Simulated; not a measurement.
# B4Nd2, r2SCAN: a self-consistent calculation at fixed positions

Program: an electronic-structure code (development build), plane waves with its own PAW datasets. The cell is a known structure type with other elements put in, at an estimated volume. It was generated, and needn't be a real material.

## Input

Lengths are in Å, energies in eV and positions fractional. Keys for the starting density, mixing and convergence are left out.

```yaml
crystal:
  lattice:
    - [0.0, 3.660527, 3.660527]
    - [3.660527, 0.0, 3.660527]
    - [3.660527, 3.660527, 0.0]
  atoms:
    - { symbol: B, position: [0.625, 0.625, 0.625] }
    - { symbol: B, position: [0.125, 0.625, 0.625] }
    - { symbol: B, position: [0.625, 0.625, 0.125] }
    - { symbol: B, position: [0.625, 0.125, 0.625] }
    - { symbol: Nd, position: [0.0, 0.0, 0.0] }
    - { symbol: Nd, position: [0.25, 0.25, 0.25] }
kpoints:
  mp_grid: { grid: [4, 4, 4], shift: [0.0, 0.0, 0.0] }
magnetization:
  spin_polarized: false
scf:
  occupations: { method: fermi_dirac }
  lower_state_search: standard
hamiltonian:
  pseudopotentials: { kind: paw }
  xc: r2scan
basis:
  ecutwfc: 500
```

## Result

- Free energy: -15306.3405 eV per cell, -2551.0568 eV per atom (its zero depends on the PAW datasets)
- Energy extrapolated to zero smearing: -15306.0903 eV per cell
- Valence electrons: 40
- k-points at the start of the run: 36 (the crystal's symmetry wasn't imposed)
- Spin: not polarised

Electrons near each atom are the smooth valence density's integral over a sphere (radii in Å: B 1.15, Nd 1.40). The spheres may overlap, only waves up to 11 Å⁻¹ are summed, and the values aren't ionic charges.

| Atom | Electrons |
|---|---|
| B 1 | 2.21 |
| B 2 | 2.21 |
| B 3 | 2.21 |
| B 4 | 2.21 |
| Nd 5 | 11.59 |
| Nd 6 | 11.59 |

Long-wave Fourier components of the smooth valence density, as its integral over the cell times exp(-iG·r), in electrons:

| h k l | d, Å | Re | Im |
|---|---|---|---|
| 0 0 1 | 4.227 | 6.35 | -6.35 |
| 0 1 0 | 4.227 | 6.35 | -6.35 |
| 1 0 0 | 4.227 | 6.35 | -6.35 |
| 1 1 1 | 4.227 | 6.35 | 6.35 |
| 0 1 -1 | 2.588 | 10.4 | 0.00 |
| 1 0 -1 | 2.588 | 10.4 | 0.00 |
| 1 1 2 | 2.588 | 10.4 | 0.00 |
| 1 2 1 | 2.588 | 10.4 | 0.00 |
| 1 -1 0 | 2.588 | 10.4 | 0.00 |
| 2 1 1 | 2.588 | 10.4 | 0.00 |
| 0 1 2 | 2.207 | 4.82 | 4.82 |
| 0 2 1 | 2.207 | 4.82 | 4.82 |
| 1 0 2 | 2.207 | 4.82 | 4.82 |
| 1 1 -1 | 2.207 | 4.82 | -4.82 |

This state isn't known to be the ground state.
